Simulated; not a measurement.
# Ag9S3I3, a composed functional: a self-consistent calculation at fixed positions

Program: an electronic-structure code (development build), plane waves with its own PAW datasets. The cell is a slab in vacuum. It was generated, and needn't be a real material.

## Input

Lengths are in Å, energies in eV and positions fractional. Keys for the starting density, mixing and convergence are left out.

```yaml
crystal:
  lattice:
    - [4.965685, 0.0, 0.0]
    - [-0.242623, 5.030618, 0.0]
    - [0.0, 0.0, 29.63518065]
  atoms:
    - { symbol: Ag, position: [0.502537, 0.966491, 0.37364904] }
    - { symbol: Ag, position: [0.532332, 0.967521, 0.54297109] }
    - { symbol: Ag, position: [0.463353, 0.010136, 0.71317874] }
    - { symbol: Ag, position: [0.961619, 0.548682, 0.3433162] }
    - { symbol: Ag, position: [0.071126, 0.642657, 0.52439351] }
    - { symbol: Ag, position: [0.966557, 0.632273, 0.6843922] }
    - { symbol: Ag, position: [0.856271, 0.031675, 0.28912366] }
    - { symbol: Ag, position: [0.911149, 0.065605, 0.46202401] }
    - { symbol: Ag, position: [0.86261, 0.102597, 0.62345612] }
    - { symbol: S, position: [0.019922, 0.053592, 0.3758193] }
    - { symbol: S, position: [0.965705, 0.041645, 0.53964744] }
    - { symbol: S, position: [0.930403, 0.17769, 0.71181795] }
    - { symbol: I, position: [0.516995, 0.509577, 0.28682127] }
    - { symbol: I, position: [0.466744, 0.544096, 0.4550083] }
    - { symbol: I, position: [0.451808, 0.647464, 0.61757804] }
kpoints:
  mp_grid: { grid: [4, 4, 1], shift: [0.0, 0.5, 0.0] }
magnetization:
  spin_polarized: false
scf:
  occupations: { method: fermi_dirac }
  lower_state_search: "off"
hamiltonian:
  pseudopotentials: { kind: paw }
  xc:
    exchange: { pbe: { weight: 1.0, kappa: 0.768, mu: 0.2047 } }
    correlation: pbe
efield:
  axis: 3
  dipole_correction: true
basis:
  ecutwfc: 420
```

## Result

- Free energy: -93396.1171 eV per cell, -6226.4078 eV per atom (its zero depends on the PAW datasets)
- Energy extrapolated to zero smearing: -93396.1008 eV per cell
- Valence electrons: 240
- k-points at the start of the run: 8
- Spin: not polarised

Electrons near each atom are the smooth valence density's integral over a sphere (radii in Å: Ag 1.40, S 1.32, I 1.40). The spheres may overlap, only waves up to 11 Å⁻¹ are summed, and the values aren't ionic charges.

| Atom | Electrons |
|---|---|
| Ag 1 | 17.94 |
| Ag 2 | 18.23 |
| Ag 3 | 17.89 |
| Ag 4 | 17.93 |
| Ag 5 | 18.18 |
| Ag 6 | 17.93 |
| Ag 7 | 17.86 |
| Ag 8 | 18.03 |
| Ag 9 | 17.94 |
| S 10 | 5.29 |
| S 11 | 5.82 |
| S 12 | 5.25 |
| I 13 | 15.06 |
| I 14 | 15.05 |
| I 15 | 15.08 |

Long-wave Fourier components of the smooth valence density, as its integral over the cell times exp(-iG·r), in electrons:

| h k l | d, Å | Re | Im |
|---|---|---|---|
| 0 0 1 | 29.635 | -153 | -1.85 |
| 0 0 2 | 14.818 | -1.88 | -2.51 |
| 0 0 3 | 9.878 | 54.8 | 8.78 |
| 0 0 4 | 7.409 | 5.58 | -9.35 |
| 0 0 5 | 5.927 | -53.7 | 5.04 |
| 0 1 0 | 5.031 | 30.1 | 24.6 |
| 1 0 0 | 4.960 | 5.04 | 30.4 |
| 0 1 1 | 4.960 | -26.6 | -8.29 |
| 0 1 -1 | 4.960 | -13.8 | -31.7 |
| 0 0 6 | 4.939 | 25.9 | -1.55 |
| 1 0 1 | 4.892 | 5.69 | -14.4 |
| 1 0 -1 | 4.892 | -15.6 | -15.0 |
| 0 1 2 | 4.764 | 12.7 | 3.45 |
| 0 1 -2 | 4.764 | -3.73 | 13.5 |

This state isn't known to be the ground state.
